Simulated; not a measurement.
# Mg2In2Rb2Al2F8, r2SCAN: a self-consistent calculation at fixed positions

Program: an electronic-structure code (development build), plane waves with its own PAW datasets. The cell is a stack of two films. It was generated, and needn't be a real material.

## Input

Lengths are in Å, energies in eV and positions fractional. Keys for the starting density, mixing and convergence are left out.

```yaml
crystal:
  lattice:
    - [5.116172, 0.003463, 0.115324]
    - [0.004506, 6.209911, 0.00922]
    - [0.206247, 0.012672, 8.595174]
  atoms:
    - { symbol: Mg, position: [0.5338, 0.003734, 0.08556] }
    - { symbol: Mg, position: [0.028993, 0.257798, 0.252348] }
    - { symbol: In, position: [0.529743, 0.502012, 0.090527] }
    - { symbol: In, position: [0.030867, 0.758971, 0.257489] }
    - { symbol: Rb, position: [0.597341, 0.460901, 0.440922] }
    - { symbol: Rb, position: [0.085785, 0.463508, 0.75076] }
    - { symbol: Al, position: [0.093297, 0.961409, 0.436483] }
    - { symbol: Al, position: [0.587764, 0.956965, 0.751349] }
    - { symbol: F, position: [0.845571, 0.955883, 0.588627] }
    - { symbol: F, position: [0.330331, 0.951939, 0.599636] }
    - { symbol: F, position: [0.351514, 0.956456, 0.909143] }
    - { symbol: F, position: [0.858593, 0.956702, 0.889989] }
    - { symbol: F, position: [0.091942, 0.230399, 0.435904] }
    - { symbol: F, position: [0.596746, 0.68953, 0.754909] }
    - { symbol: F, position: [0.095896, 0.689844, 0.436982] }
    - { symbol: F, position: [0.586871, 0.230802, 0.756199] }
kpoints:
  mp_grid: { grid: [4, 3, 2], shift: [0.0, 0.5, 0.5] }
magnetization:
  spin_polarized: false
scf:
  occupations: { method: gaussian, width: 0.1653 }
  lower_state_search: "off"
hamiltonian:
  pseudopotentials: { kind: paw }
  xc: r2scan
basis:
  ecutwfc: 500
```

## Result

- Free energy: -29198.7255 eV per cell, -1824.9203 eV per atom (its zero depends on the PAW datasets)
- Energy extrapolated to zero smearing: -29198.7071 eV per cell
- Valence electrons: 126
- k-points at the start of the run: 12
- Spin: not polarised

Electrons near each atom are the smooth valence density's integral over a sphere (radii in Å: Mg 1.40, In 1.40, Rb 1.40, Al 1.40, F 0.96). The spheres may overlap, only waves up to 11 Å⁻¹ are summed, and the values aren't ionic charges.

| Atom | Electrons |
|---|---|
| Mg 1 | 9.17 |
| Mg 2 | 10.16 |
| In 3 | 11.43 |
| In 4 | 12.86 |
| Rb 5 | 7.52 |
| Rb 6 | 7.44 |
| Al 7 | 5.22 |
| Al 8 | 5.21 |
| F 9 | 6.85 |
| F 10 | 6.81 |
| F 11 | 6.84 |
| F 12 | 6.76 |
| F 13 | 6.95 |
| F 14 | 6.83 |
| F 15 | 7.11 |
| F 16 | 6.82 |

Long-wave Fourier components of the smooth valence density, as its integral over the cell times exp(-iG·r), in electrons:

| h k l | d, Å | Re | Im |
|---|---|---|---|
| 0 0 1 | 8.588 | -4.16 | -2.17 |
| 0 1 0 | 6.210 | 10.1 | 6.40 |
| 1 0 0 | 5.112 | 0.81 | 0.07 |
| 0 1 1 | 5.039 | 2.67 | 11.9 |
| 0 1 -1 | 5.025 | 5.41 | -10.3 |
| 1 0 1 | 4.485 | -30.3 | -10.2 |
| 1 0 -1 | 4.306 | -14.7 | 23.6 |
| 0 0 2 | 4.294 | -7.67 | 0.20 |
| 1 1 0 | 3.949 | 2.71 | 0.71 |
| 1 -1 0 | 3.944 | 1.62 | -2.65 |
| 1 1 1 | 3.641 | -4.80 | -5.73 |
| 1 -1 1 | 3.631 | -7.28 | -1.27 |
| 1 -1 -1 | 3.539 | 2.29 | 6.61 |
| 1 1 -1 | 3.538 | -2.59 | 7.06 |

This state isn't known to be the ground state.
